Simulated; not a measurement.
# OAl2, r2SCAN: a self-consistent calculation at fixed positions

Program: an electronic-structure code (development build), plane waves with its own PAW datasets. The cell is strained, with displaced atoms. It was generated, and needn't be a real material.

## Input

Lengths are in Å, energies in eV and positions fractional. Keys for the starting density, mixing and convergence are left out.

```yaml
crystal:
  lattice:
    - [-0.047072, 2.404325, 2.478888]
    - [2.373034, -0.109029, 2.540844]
    - [2.310727, 2.403976, -0.046722]
  atoms:
    - { symbol: O, position: [0.99369, 0.978904, 0.008228] }
    - { symbol: Al, position: [0.266913, 0.248445, 0.24546] }
    - { symbol: Al, position: [0.741088, 0.74765, 0.765718] }
kpoints:
  mp_grid: { grid: [6, 6, 6], shift: [0.0, 0.5, 0.5] }
magnetization:
  spin_polarized: false
scf:
  occupations: { method: fermi_dirac }
  lower_state_search: "off"
hamiltonian:
  pseudopotentials: { kind: paw }
  xc: r2scan
basis:
  ecutwfc: 500
```

## Result

- Free energy: -1643.8420 eV per cell, -547.9473 eV per atom (its zero depends on the PAW datasets)
- Energy extrapolated to zero smearing: -1643.8203 eV per cell
- Valence electrons: 12
- k-points at the start of the run: 108
- Spin: not polarised

Electrons near each atom are the smooth valence density's integral over a sphere (radii in Å: O 0.95, Al 1.40). The spheres may overlap, only waves up to 11 Å⁻¹ are summed, and the values aren't ionic charges.

| Atom | Electrons |
|---|---|
| O 1 | 5.84 |
| Al 2 | 2.93 |
| Al 3 | 2.98 |

Long-wave Fourier components of the smooth valence density, as its integral over the cell times exp(-iG·r), in electrons:

| h k l | d, Å | Re | Im |
|---|---|---|---|
| 0 1 0 | 2.918 | 4.11 | 0.55 |
| 1 0 0 | 2.826 | 4.00 | 0.17 |
| 0 0 1 | 2.817 | 4.16 | -0.20 |
| 1 1 1 | 2.750 | 4.04 | 0.48 |
| 1 1 0 | 2.531 | 3.47 | 0.67 |
| 1 0 1 | 2.455 | 3.68 | -0.03 |
| 0 1 1 | 2.364 | 3.80 | 0.30 |
| 0 1 -1 | 1.802 | 2.33 | 0.49 |
| 1 -1 0 | 1.742 | 2.11 | -0.22 |
| 1 2 1 | 1.732 | 2.04 | 0.64 |
| 2 1 1 | 1.725 | 2.15 | 0.43 |
| 1 0 -1 | 1.724 | 2.10 | 0.22 |
| 1 1 2 | 1.666 | 1.92 | 0.19 |
| 1 2 0 | 1.540 | 1.82 | 0.59 |

This state isn't known to be the ground state.
